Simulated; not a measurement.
# LaPd2Ge2, PBE: a self-consistent calculation at fixed positions

Program: an electronic-structure code (development build), plane waves with its own PAW datasets. The cell is a known structure type with other elements put in, then strained and with its atoms displaced. It was generated, and needn't be a real material.

## Input

Lengths are in Å, energies in eV and positions fractional. Keys for the starting density, mixing and convergence are left out.

```yaml
crystal:
  lattice:
    - [0.036776, 4.229231, 0.012158]
    - [4.260424, 0.036776, -0.033124]
    - [2.187563, 2.118703, -5.04504]
  atoms:
    - { symbol: La, position: [0.970372, 0.055798, 0.97989] }
    - { symbol: Pd, position: [0.734831, 0.249442, 0.504224] }
    - { symbol: Pd, position: [0.20203, 0.713362, 0.538125] }
    - { symbol: Ge, position: [0.399652, 0.322301, 0.238481] }
    - { symbol: Ge, position: [0.628611, 0.580779, 0.75543] }
kpoints:
  mp_grid: { grid: [5, 5, 4], shift: [0.0, 0.0, 0.0] }
magnetization:
  spin_polarized: false
scf:
  occupations: { method: fermi_dirac }
  lower_state_search: "off"
hamiltonian:
  pseudopotentials: { kind: paw }
  xc: pbe
basis:
  ecutwfc: 420
```

## Result

- Free energy: -28788.4982 eV per cell, -5757.6996 eV per atom (its zero depends on the PAW datasets)
- Energy extrapolated to zero smearing: -28788.4460 eV per cell
- Valence electrons: 75
- k-points at the start of the run: 51
- Spin: not polarised

Electrons near each atom are the smooth valence density's integral over a sphere (radii in Å: La 1.40, Pd 1.40, Ge 1.40). The spheres may overlap, only waves up to 11 Å⁻¹ are summed, and the values aren't ionic charges.

| Atom | Electrons |
|---|---|
| La 1 | 8.35 |
| Pd 2 | 17.57 |
| Pd 3 | 17.60 |
| Ge 4 | 13.32 |
| Ge 5 | 13.63 |

Long-wave Fourier components of the smooth valence density, as its integral over the cell times exp(-iG·r), in electrons:

| h k l | d, Å | Re | Im |
|---|---|---|---|
| 0 0 1 | 5.034 | -21.5 | 5.00 |
| 0 1 1 | 3.945 | -10.0 | -6.71 |
| 1 0 0 | 3.907 | -8.00 | 3.14 |
| 0 1 0 | 3.901 | -12.1 | -6.97 |
| 1 0 1 | 3.891 | -9.71 | 2.89 |
| 1 1 1 | 3.027 | -0.01 | 0.14 |
| 1 -1 0 | 2.975 | -2.09 | -7.30 |
| 0 1 2 | 2.656 | 15.4 | 3.02 |
| 1 0 -1 | 2.636 | 9.94 | -2.41 |
| 1 0 2 | 2.621 | 12.5 | 0.85 |
| 0 1 -1 | 2.616 | 18.8 | 3.15 |
| 1 1 2 | 2.602 | 24.6 | 1.58 |
| 1 1 0 | 2.587 | 22.5 | 5.86 |
| 1 -1 -1 | 2.578 | 24.8 | 4.46 |

This state isn't known to be the ground state.
